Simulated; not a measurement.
# Cr2N2, LDA: a self-consistent calculation at fixed positions

Program: an electronic-structure code (development build), plane waves with its own PAW datasets. The cell is a known structure type with other elements put in, at an estimated volume. It was generated, and needn't be a real material.

## Input

Lengths are in Å, energies in eV and positions fractional. Keys for the starting density, mixing and convergence are left out.

```yaml
crystal:
  lattice:
    - [2.24642824, 2.24642824, 0.0]
    - [-2.24642824, 2.24642824, 0.0]
    - [0.0, 0.0, 4.49285647]
  atoms:
    - { symbol: Cr, position: [0.0, 0.0, 0.0], spin: 3.0 }
    - { symbol: Cr, position: [0.5, 0.5, 0.5], spin: 3.0 }
    - { symbol: "N", position: [0.5, 0.0, 0.25] }
    - { symbol: "N", position: [0.0, 0.5, 0.75] }
kpoints:
  mp_grid: { grid: [6, 6, 4], shift: [0.0, 0.0, 0.0] }
magnetization:
  spin_polarized: true
scf:
  occupations: { method: fermi_dirac, width: 0.0416 }
hamiltonian:
  pseudopotentials: { kind: paw }
  xc: lda
basis:
  ecutwfc: 420
```

## Result

- Free energy: -7395.4630 eV per cell, -1848.8657 eV per atom (its zero depends on the PAW datasets)
- Energy extrapolated to zero smearing: -7395.4553 eV per cell
- Valence electrons: 38
- k-points at the start of the run: 30
- Spin: collinear
- Total spin moment of the cell: about 3.7 μB

Electrons near each atom are the smooth valence density's integral over a sphere (radii in Å: Cr 1.40, N 1.02). The spheres may overlap, only waves up to 11 Å⁻¹ are summed, and the values aren't ionic charges. The spin moments are the program's own, from other spheres that don't overlap.

| Atom | Electrons | Spin moment, μB |
|---|---|---|
| Cr 1 | 14.07 | 1.59 |
| Cr 2 | 14.07 | 1.59 |
| N 3 | 4.96 | -0.10 |
| N 4 | 4.96 | -0.10 |

Long-wave Fourier components of the smooth valence density, as its integral over the cell times exp(-iG·r), in electrons:

| h k l | d, Å | Re | Im |
|---|---|---|---|
| 0 1 1 | 2.594 | 16.8 | -5.94 |
| 0 1 -1 | 2.594 | 16.8 | 5.94 |
| 1 0 1 | 2.594 | 16.8 | 5.94 |
| 1 0 -1 | 2.594 | 16.8 | -5.94 |
| 1 1 0 | 2.246 | 9.95 | 0.00 |
| 1 -1 0 | 2.246 | 9.95 | 0.00 |
| 0 0 2 | 2.246 | 9.95 | 0.00 |
| 0 2 0 | 1.589 | 12.2 | 0.00 |
| 2 0 0 | 1.589 | 12.2 | 0.00 |
| 1 1 2 | 1.589 | 12.2 | 0.00 |
| 1 1 -2 | 1.589 | 12.2 | 0.00 |
| 1 -1 2 | 1.589 | 12.2 | 0.00 |
| 1 -1 -2 | 1.589 | 12.2 | 0.00 |
| 1 2 1 | 1.355 | 7.38 | 1.39 |

This state isn't known to be the ground state.
